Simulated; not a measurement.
# TeS2Ge, r2SCAN: a self-consistent calculation at fixed positions

Program: an electronic-structure code (development build), plane waves with its own PAW datasets. The cell is a known structure type with other elements put in, at an estimated volume. It was generated, and needn't be a real material.

## Input

Lengths are in Å, energies in eV and positions fractional. Keys for the starting density, mixing and convergence are left out.

```yaml
crystal:
  lattice:
    - [1.92286, 3.330487, 0.0]
    - [-1.92286, 3.330487, 0.0]
    - [0.0, 0.0, 6.698853]
  atoms:
    - { symbol: Te, position: [0.0, 0.0, 0.0] }
    - { symbol: S, position: [0.3333, 0.3334, 0.2247] }
    - { symbol: S, position: [0.6667, 0.6666, 0.7753] }
    - { symbol: Ge, position: [0.0, 0.0, 0.5] }
kpoints:
  mp_grid: { grid: [5, 5, 3], shift: [0.0, 0.0, 0.0] }
magnetization:
  spin_polarized: false
scf:
  occupations: { method: fermi_dirac }
  lower_state_search: "off"
hamiltonian:
  pseudopotentials: { kind: paw }
  xc: r2scan
basis:
  ecutwfc: 500
```

## Result

- Free energy: -13107.2459 eV per cell, -3276.8115 eV per atom (its zero depends on the PAW datasets)
- Energy extrapolated to zero smearing: -13107.2129 eV per cell
- Valence electrons: 42
- k-points at the start of the run: 24
- Spin: not polarised

Electrons near each atom are the smooth valence density's integral over a sphere (radii in Å: Te 1.40, S 1.32, Ge 1.40). The spheres may overlap, only waves up to 11 Å⁻¹ are summed, and the values aren't ionic charges.

| Atom | Electrons |
|---|---|
| Te 1 | 14.01 |
| S 2 | 5.27 |
| S 3 | 5.27 |
| Ge 4 | 12.47 |

Long-wave Fourier components of the smooth valence density, as its integral over the cell times exp(-iG·r), in electrons:

| h k l | d, Å | Re | Im |
|---|---|---|---|
| 0 0 1 | 6.699 | 2.89 | 0.00 |
| 0 0 2 | 3.349 | 14.5 | 0.00 |
| 0 1 0 | 3.330 | 17.2 | 0.00 |
| 1 0 0 | 3.330 | 17.2 | 0.00 |
| 1 1 0 | 3.330 | 17.2 | 0.00 |
| 0 1 1 | 2.982 | -5.04 | 0.00 |
| 0 1 -1 | 2.982 | 3.71 | 0.00 |
| 1 0 1 | 2.982 | -5.04 | 0.00 |
| 1 0 -1 | 2.982 | 3.71 | 0.00 |
| 1 1 1 | 2.982 | 3.71 | 0.00 |
| 1 1 -1 | 2.982 | -5.04 | 0.00 |
| 0 1 2 | 2.362 | 16.2 | 0.00 |
| 0 1 -2 | 2.362 | 17.9 | 0.00 |
| 1 0 2 | 2.362 | 16.2 | 0.00 |

This state isn't known to be the ground state.
